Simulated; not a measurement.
# F6CdPd, r2SCAN: a self-consistent calculation at fixed positions

Program: an electronic-structure code (development build), plane waves with its own PAW datasets. The cell is strained, with displaced atoms. It was generated, and needn't be a real material.

## Input

Lengths are in Å, energies in eV and positions fractional. Keys for the starting density, mixing and convergence are left out.

```yaml
crystal:
  lattice:
    - [5.19672, -0.003984, 0.009979]
    - [-2.60181, 4.486387, -0.004997]
    - [-2.590088, 1.496782, 4.901487]
  atoms:
    - { symbol: F, position: [0.243371, 0.097887, 0.752416] }
    - { symbol: F, position: [0.911724, 0.400593, 0.750932] }
    - { symbol: F, position: [0.586599, 0.742077, 0.751262] }
    - { symbol: F, position: [0.753853, 0.936462, 0.243539] }
    - { symbol: F, position: [0.095701, 0.577959, 0.254525] }
    - { symbol: F, position: [0.409879, 0.251219, 0.241853] }
    - { symbol: Cd, position: [0.472434, 0.493832, 0.496282] }
    - { symbol: Pd, position: [0.980779, 0.990321, 0.002421] }
kpoints:
  mp_grid: { grid: [4, 4, 4], shift: [0.5, 0.0, 0.5] }
magnetization:
  spin_polarized: false
scf:
  occupations: { method: fermi_dirac }
  lower_state_search: "off"
hamiltonian:
  pseudopotentials: { kind: paw }
  xc: r2scan
basis:
  ecutwfc: 500
```

## Result

- Free energy: -20107.9861 eV per cell, -2513.4983 eV per atom (its zero depends on the PAW datasets)
- Energy extrapolated to zero smearing: -20107.9843 eV per cell
- Valence electrons: 80
- k-points at the start of the run: 32
- Spin: not polarised

Electrons near each atom are the smooth valence density's integral over a sphere (radii in Å: F 0.96, Cd 1.40, Pd 1.40). The spheres may overlap, only waves up to 11 Å⁻¹ are summed, and the values aren't ionic charges.

| Atom | Electrons |
|---|---|
| F 1 | 6.67 |
| F 2 | 6.62 |
| F 3 | 6.66 |
| F 4 | 6.63 |
| F 5 | 6.69 |
| F 6 | 6.63 |
| Cd 7 | 18.94 |
| Pd 8 | 16.89 |

Long-wave Fourier components of the smooth valence density, as its integral over the cell times exp(-iG·r), in electrons:

| h k l | d, Å | Re | Im |
|---|---|---|---|
| 0 0 1 | 4.907 | -1.43 | -0.60 |
| 1 0 0 | 4.302 | -1.69 | -1.46 |
| 1 -1 -1 | 4.299 | -2.01 | -2.16 |
| 0 1 0 | 4.290 | -2.18 | -1.69 |
| 1 -1 0 | 3.845 | 29.0 | 4.59 |
| 0 1 1 | 3.829 | 28.8 | 0.79 |
| 1 0 -1 | 3.829 | 28.5 | 4.01 |
| 1 0 1 | 2.852 | 22.4 | 3.94 |
| 0 1 -1 | 2.845 | 24.0 | 1.12 |
| 1 -1 -2 | 2.844 | 23.0 | 1.26 |
| 2 -1 -1 | 2.598 | 5.99 | 5.34 |
| 1 -2 -1 | 2.593 | 6.91 | 1.08 |
| 1 1 0 | 2.590 | 8.00 | 4.46 |
| 1 -1 1 | 2.467 | -1.21 | -0.42 |

This state isn't known to be the ground state.
